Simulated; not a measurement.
# MnCe3, a composed functional: a self-consistent calculation at fixed positions

Program: an electronic-structure code (development build), plane waves with its own PAW datasets. The cell is a known structure type with other elements put in, then strained and with its atoms displaced. It was generated, and needn't be a real material.

## Input

Lengths are in Å, energies in eV and positions fractional. Keys for the starting density, mixing and convergence are left out.

```yaml
crystal:
  lattice:
    - [6.0467, -0.010308, 0.002162]
    - [-0.010308, 6.257707, -0.054633]
    - [0.002162, -0.054633, 5.651314]
  atoms:
    - { symbol: Mn, position: [0.06537, 0.001456, 0.961464] }
    - { symbol: Ce, position: [0.568894, 0.993411, 0.480353] }
    - { symbol: Ce, position: [0.963299, 0.48295, 0.517438] }
    - { symbol: Ce, position: [0.506855, 0.487109, 0.020509] }
kpoints:
  mp_grid: { grid: [3, 3, 3], shift: [0.5, 0.5, 0.5] }
magnetization:
  spin_polarized: false
scf:
  occupations: { method: fermi_dirac }
  lower_state_search: "off"
hamiltonian:
  pseudopotentials: { kind: paw }
  xc: { exchange: { slater: 0.64, pbe: 0.36 }, correlation: lyp }
basis:
  ecutwfc: 420
```

## Result

- Free energy: -23076.1119 eV per cell, -5769.0280 eV per atom (its zero depends on the PAW datasets)
- Energy extrapolated to zero smearing: -23075.3792 eV per cell
- Valence electrons: 51
- k-points at the start of the run: 14
- Spin: not polarised

Electrons near each atom are the smooth valence density's integral over a sphere (radii in Å: Mn 1.40, Ce 1.40). The spheres may overlap, only waves up to 11 Å⁻¹ are summed, and the values aren't ionic charges.

| Atom | Electrons |
|---|---|
| Mn 1 | 13.73 |
| Ce 2 | 9.17 |
| Ce 3 | 9.18 |
| Ce 4 | 9.18 |

Long-wave Fourier components of the smooth valence density, as its integral over the cell times exp(-iG·r), in electrons:

| h k l | d, Å | Re | Im |
|---|---|---|---|
| 0 1 0 | 6.257 | 4.48 | -1.51 |
| 1 0 0 | 6.047 | 3.96 | 0.93 |
| 0 0 1 | 5.651 | 4.28 | 1.98 |
| 1 -1 0 | 4.355 | 5.07 | -3.40 |
| 1 1 0 | 4.341 | 5.16 | -4.48 |
| 0 1 -1 | 4.232 | 4.94 | -2.45 |
| 0 1 1 | 4.156 | 5.15 | 2.02 |
| 1 0 1 | 4.130 | 5.05 | -3.80 |
| 1 0 -1 | 4.127 | 2.25 | -13.9 |
| 1 -1 1 | 3.472 | 27.3 | -5.00 |
| 1 1 -1 | 3.463 | 24.2 | -6.26 |
| 1 -1 -1 | 3.428 | 24.3 | -8.45 |
| 1 1 1 | 3.422 | 27.0 | -2.66 |
| 0 2 0 | 3.128 | 24.9 | 2.03 |

This state isn't known to be the ground state.
